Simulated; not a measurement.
# LaGa2Ni2, PBE: a self-consistent calculation at fixed positions

Program: an electronic-structure code (development build), plane waves with its own PAW datasets. The cell is a known structure type with other elements put in, then strained and with its atoms displaced. It was generated, and needn't be a real material.

## Input

Lengths are in Å, energies in eV and positions fractional. Keys for the starting density, mixing and convergence are left out.

```yaml
crystal:
  lattice:
    - [0.16823, 4.003048, -0.084417]
    - [4.053658, 0.16823, -0.020916]
    - [2.13718, 2.191528, -5.051054]
  atoms:
    - { symbol: La, position: [0.997854, 0.999348, 0.99991] }
    - { symbol: Ga, position: [0.388931, 0.376824, 0.245505] }
    - { symbol: Ga, position: [0.603405, 0.621243, 0.764976] }
    - { symbol: Ni, position: [0.748209, 0.253452, 0.504245] }
    - { symbol: Ni, position: [0.231078, 0.761716, 0.497092] }
kpoints:
  mp_grid: { grid: [5, 5, 4], shift: [0.5, 0.0, 0.5] }
magnetization:
  spin_polarized: false
scf:
  occupations: { method: fermi_dirac }
  lower_state_search: "off"
hamiltonian:
  pseudopotentials: { kind: paw }
  xc: pbe
basis:
  ecutwfc: 420
```

## Result

- Free energy: -25497.6983 eV per cell, -5099.5397 eV per atom (its zero depends on the PAW datasets)
- Energy extrapolated to zero smearing: -25497.6381 eV per cell
- Valence electrons: 73
- k-points at the start of the run: 50
- Spin: not polarised

Electrons near each atom are the smooth valence density's integral over a sphere (radii in Å: La 1.40, Ga 1.40, Ni 1.38). The spheres may overlap, only waves up to 11 Å⁻¹ are summed, and the values aren't ionic charges.

| Atom | Electrons |
|---|---|
| La 1 | 8.37 |
| Ga 2 | 12.52 |
| Ga 3 | 12.50 |
| Ni 4 | 17.77 |
| Ni 5 | 17.77 |

Long-wave Fourier components of the smooth valence density, as its integral over the cell times exp(-iG·r), in electrons:

| h k l | d, Å | Re | Im |
|---|---|---|---|
| 0 0 1 | 4.995 | -23.6 | 0.09 |
| 1 0 1 | 3.760 | -10.3 | 0.06 |
| 0 1 1 | 3.758 | -9.50 | 0.43 |
| 0 1 0 | 3.738 | -8.26 | -0.10 |
| 1 0 0 | 3.653 | -8.70 | -0.20 |
| 1 1 1 | 2.966 | -5.14 | -0.34 |
| 1 -1 0 | 2.729 | -5.23 | -2.57 |
| 1 0 2 | 2.611 | 17.2 | -0.31 |
| 1 1 2 | 2.592 | 28.0 | 0.29 |
| 0 1 2 | 2.580 | 12.9 | -0.58 |
| 0 1 -1 | 2.561 | 12.4 | 0.49 |
| 1 1 0 | 2.510 | 29.5 | 0.54 |
| 1 0 -1 | 2.506 | 11.3 | 0.51 |
| 0 0 2 | 2.498 | 11.1 | 0.86 |

This state isn't known to be the ground state.
